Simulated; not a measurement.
# Ge2Pd3Mn3, PBE: a self-consistent calculation at fixed positions

Program: an electronic-structure code (development build), plane waves with its own PAW datasets. The cell is a crystal's, with a point defect. It was generated, and needn't be a real material.

## Input

Lengths are in Å, energies in eV and positions fractional. Keys for the starting density, mixing and convergence are left out.

```yaml
crystal:
  lattice:
    - [3.274246, 5.884981, -0.048779]
    - [-3.322401, 5.912784, -0.075621]
    - [0.014462, -0.038697, 3.64582]
  atoms:
    - { symbol: Ge, position: [0.317895, 0.341261, 0.005835] }
    - { symbol: Ge, position: [0.707458, 0.675308, 0.977113] }
    - { symbol: Pd, position: [0.267537, 0.754873, 0.07365] }
    - { symbol: Pd, position: [0.752777, 0.049178, 0.988801] }
    - { symbol: Pd, position: [0.961208, 0.251729, 0.941869] }
    - { symbol: Mn, position: [0.62409, 0.331717, 0.485786] }
    - { symbol: Mn, position: [0.334471, 0.026569, 0.582129] }
    - { symbol: Mn, position: [0.030324, 0.554839, 0.571683] }
kpoints:
  mp_grid: { grid: [3, 3, 5], shift: [0.5, 0.5, 0.0] }
magnetization:
  spin_polarized: false
scf:
  occupations: { method: fermi_dirac }
  lower_state_search: "off"
hamiltonian:
  pseudopotentials: { kind: paw }
  xc: pbe
basis:
  ecutwfc: 420
```

## Result

- Free energy: -41199.5531 eV per cell, -5149.9441 eV per atom (its zero depends on the PAW datasets)
- Energy extrapolated to zero smearing: -41199.2122 eV per cell
- Valence electrons: 127
- k-points at the start of the run: 23
- Spin: not polarised

Electrons near each atom are the smooth valence density's integral over a sphere (radii in Å: Ge 1.40, Pd 1.40, Mn 1.40). The spheres may overlap, only waves up to 11 Å⁻¹ are summed, and the values aren't ionic charges.

| Atom | Electrons |
|---|---|
| Ge 1 | 13.16 |
| Ge 2 | 12.93 |
| Pd 3 | 17.11 |
| Pd 4 | 17.40 |
| Pd 5 | 17.42 |
| Mn 6 | 14.30 |
| Mn 7 | 14.13 |
| Mn 8 | 14.36 |

Long-wave Fourier components of the smooth valence density, as its integral over the cell times exp(-iG·r), in electrons:

| h k l | d, Å | Re | Im |
|---|---|---|---|
| 1 1 0 | 5.898 | 1.37 | -0.29 |
| 0 1 0 | 5.777 | -2.89 | -13.6 |
| 1 0 0 | 5.737 | 2.41 | -0.13 |
| 0 0 1 | 3.645 | 26.8 | 10.7 |
| 1 2 0 | 3.390 | 13.4 | -10.3 |
| 2 1 0 | 3.365 | -12.2 | -0.21 |
| 1 -1 0 | 3.298 | -16.9 | 2.02 |
| 1 1 -1 | 3.130 | 2.68 | 13.2 |
| 0 1 -1 | 3.107 | 0.09 | 2.49 |
| 1 0 -1 | 3.081 | 8.63 | -0.42 |
| 1 0 1 | 3.072 | 3.12 | 13.8 |
| 1 1 1 | 3.072 | 14.1 | -13.2 |
| 0 1 1 | 3.059 | 13.4 | 5.19 |
| 2 2 0 | 2.949 | 0.55 | 5.95 |

This state isn't known to be the ground state.
